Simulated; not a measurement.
# Sr2Cu3Br2O4N, PBE: a self-consistent calculation at fixed positions

Program: an electronic-structure code (development build), plane waves with its own PAW datasets. The cell is a crystal's, with a point defect. It was generated, and needn't be a real material.

## Input

Lengths are in Å, energies in eV and positions fractional. Keys for the starting density, mixing and convergence are left out.

```yaml
crystal:
  lattice:
    - [0.000816, 5.738089, -0.011377]
    - [5.744693, 0.000816, 0.001155]
    - [2.871423, 2.882566, -6.661259]
  atoms:
    - { symbol: Sr, position: [0.379569, 0.403501, 0.26767] }
    - { symbol: Sr, position: [0.629352, 0.595395, 0.707952] }
    - { symbol: Cu, position: [0.450357, 0.000919, 0.023509] }
    - { symbol: Cu, position: [0.976815, 0.465515, 0.98505] }
    - { symbol: Cu, position: [0.0308, 0.987297, 0.984033] }
    - { symbol: Br, position: [0.765927, 0.291829, 0.475061] }
    - { symbol: Br, position: [0.251801, 0.794271, 0.495514] }
    - { symbol: O, position: [0.252727, 0.177609, 0.014119] }
    - { symbol: O, position: [0.227159, 0.735403, 0.015321] }
    - { symbol: O, position: [0.79486, 0.758147, 0.990806] }
    - { symbol: O, position: [0.718225, 0.21175, 0.027837] }
    - { symbol: "N", position: [0.082193, 0.309933, 0.724062] }
kpoints:
  mp_grid: { grid: [4, 4, 3], shift: [0.5, 0.5, 0.5] }
magnetization:
  spin_polarized: false
scf:
  occupations: { method: fermi_dirac }
  lower_state_search: "off"
hamiltonian:
  pseudopotentials: { kind: paw }
  xc: pbe
basis:
  ecutwfc: 420
```

## Result

- Free energy: -35181.0204 eV per cell, -2931.7517 eV per atom (its zero depends on the PAW datasets)
- Energy extrapolated to zero smearing: -35180.8666 eV per cell
- Valence electrons: 120
- k-points at the start of the run: 24
- Spin: not polarised

Electrons near each atom are the smooth valence density's integral over a sphere (radii in Å: Sr 1.40, Cu 1.40, Br 1.40, O 0.95, N 1.02). The spheres may overlap, only waves up to 11 Å⁻¹ are summed, and the values aren't ionic charges.

| Atom | Electrons |
|---|---|
| Sr 1 | 8.00 |
| Sr 2 | 7.96 |
| Cu 3 | 20.04 |
| Cu 4 | 18.61 |
| Cu 5 | 19.58 |
| Br 6 | 6.13 |
| Br 7 | 6.07 |
| O 8 | 5.93 |
| O 9 | 5.61 |
| O 10 | 5.57 |
| O 11 | 5.56 |
| N 12 | 4.33 |

Long-wave Fourier components of the smooth valence density, as its integral over the cell times exp(-iG·r), in electrons:

| h k l | d, Å | Re | Im |
|---|---|---|---|
| 0 0 1 | 6.656 | 60.1 | 2.39 |
| 1 0 1 | 5.277 | 11.1 | 3.42 |
| 0 1 0 | 5.275 | 7.32 | -5.97 |
| 0 1 1 | 5.274 | 17.5 | -5.50 |
| 1 0 0 | 5.262 | 12.6 | -8.21 |
| 1 1 1 | 4.060 | -8.10 | -8.17 |
| 1 -1 0 | 4.059 | -12.5 | -10.1 |
| 1 0 2 | 3.517 | 20.5 | 6.74 |
| 0 1 -1 | 3.512 | 24.2 | 2.29 |
| 0 1 2 | 3.511 | 27.8 | -0.91 |
| 1 0 -1 | 3.503 | 23.3 | -14.7 |
| 1 -1 1 | 3.470 | -12.8 | -5.56 |
| 1 1 2 | 3.470 | -9.41 | -5.13 |
| 1 1 0 | 3.462 | -7.63 | -13.8 |

This state isn't known to be the ground state.
